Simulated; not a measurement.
# Cd6Si2S7, a composed functional: a self-consistent calculation at fixed positions

Program: an electronic-structure code (development build), plane waves with its own PAW datasets. The cell is a crystal's, with a point defect. It was generated, and needn't be a real material.

## Input

Lengths are in Å, energies in eV and positions fractional. Keys for the starting density, mixing and convergence are left out.

```yaml
crystal:
  lattice:
    - [8.03832, 0.00758, -0.011597]
    - [0.006457, 7.046244, 0.011912]
    - [-0.009525, 0.011487, 6.661039]
  atoms:
    - { symbol: Cd, position: [0.967001, 0.348713, 0.880947] }
    - { symbol: Cd, position: [0.478168, 0.619773, 0.342916] }
    - { symbol: Cd, position: [0.237698, 0.16217, 0.347778] }
    - { symbol: Cd, position: [0.232947, 0.850417, 0.890476] }
    - { symbol: Cd, position: [0.753277, 0.173813, 0.363926] }
    - { symbol: Cd, position: [0.738995, 0.807914, 0.878369] }
    - { symbol: Si, position: [0.990569, 0.667583, 0.349214] }
    - { symbol: Si, position: [0.517543, 0.332048, 0.89097] }
    - { symbol: S, position: [0.004788, 0.388733, 0.456227] }
    - { symbol: S, position: [0.477822, 0.66695, 0.946466] }
    - { symbol: S, position: [0.997859, 0.685454, 0.060265] }
    - { symbol: S, position: [0.501225, 0.313571, 0.541432] }
    - { symbol: S, position: [0.198697, 0.824554, 0.50331] }
    - { symbol: S, position: [0.70302, 0.166784, 0.00627] }
    - { symbol: S, position: [0.769725, 0.814557, 0.48956] }
kpoints:
  mp_grid: { grid: [3, 3, 3], shift: [0.0, 0.5, 0.5] }
magnetization:
  spin_polarized: false
scf:
  occupations: { method: fermi_dirac }
  lower_state_search: "off"
hamiltonian:
  pseudopotentials: { kind: paw }
  xc: { exchange: r2scan, correlation: pbe }
basis:
  ecutwfc: 500
```

## Result

- Free energy: -57229.1761 eV per cell, -3815.2784 eV per atom (its zero depends on the PAW datasets)
- Energy extrapolated to zero smearing: -57229.0801 eV per cell
- Valence electrons: 170
- k-points at the start of the run: 14
- Spin: not polarised

Electrons near each atom are the smooth valence density's integral over a sphere (radii in Å: Cd 1.40, Si 1.40, S 1.32). The spheres may overlap, only waves up to 11 Å⁻¹ are summed, and the values aren't ionic charges.

| Atom | Electrons |
|---|---|
| Cd 1 | 18.63 |
| Cd 2 | 18.55 |
| Cd 3 | 18.61 |
| Cd 4 | 18.75 |
| Cd 5 | 18.71 |
| Cd 6 | 18.74 |
| Si 7 | 4.16 |
| Si 8 | 3.47 |
| S 9 | 5.51 |
| S 10 | 5.49 |
| S 11 | 5.72 |
| S 12 | 5.39 |
| S 13 | 5.39 |
| S 14 | 5.62 |
| S 15 | 5.38 |

Long-wave Fourier components of the smooth valence density, as its integral over the cell times exp(-iG·r), in electrons:

| h k l | d, Å | Re | Im |
|---|---|---|---|
| 1 0 0 | 8.038 | 3.12 | 6.29 |
| 0 1 0 | 7.046 | 4.71 | 3.41 |
| 0 0 1 | 6.661 | 3.50 | -8.39 |
| 1 1 0 | 5.304 | 10.0 | -20.8 |
| 1 -1 0 | 5.294 | -3.72 | 14.2 |
| 1 0 -1 | 5.136 | 20.1 | -10.1 |
| 1 0 1 | 5.122 | 8.77 | 20.8 |
| 0 1 1 | 4.849 | -19.0 | 24.1 |
| 0 1 -1 | 4.832 | 21.0 | 21.4 |
| 1 -1 -1 | 4.153 | -17.9 | 11.7 |
| 1 1 1 | 4.150 | -5.22 | -19.5 |
| 1 1 -1 | 4.148 | -11.5 | 6.04 |
| 1 -1 1 | 4.135 | -10.1 | -11.4 |
| 2 0 0 | 4.019 | -23.8 | 0.57 |

This state isn't known to be the ground state.
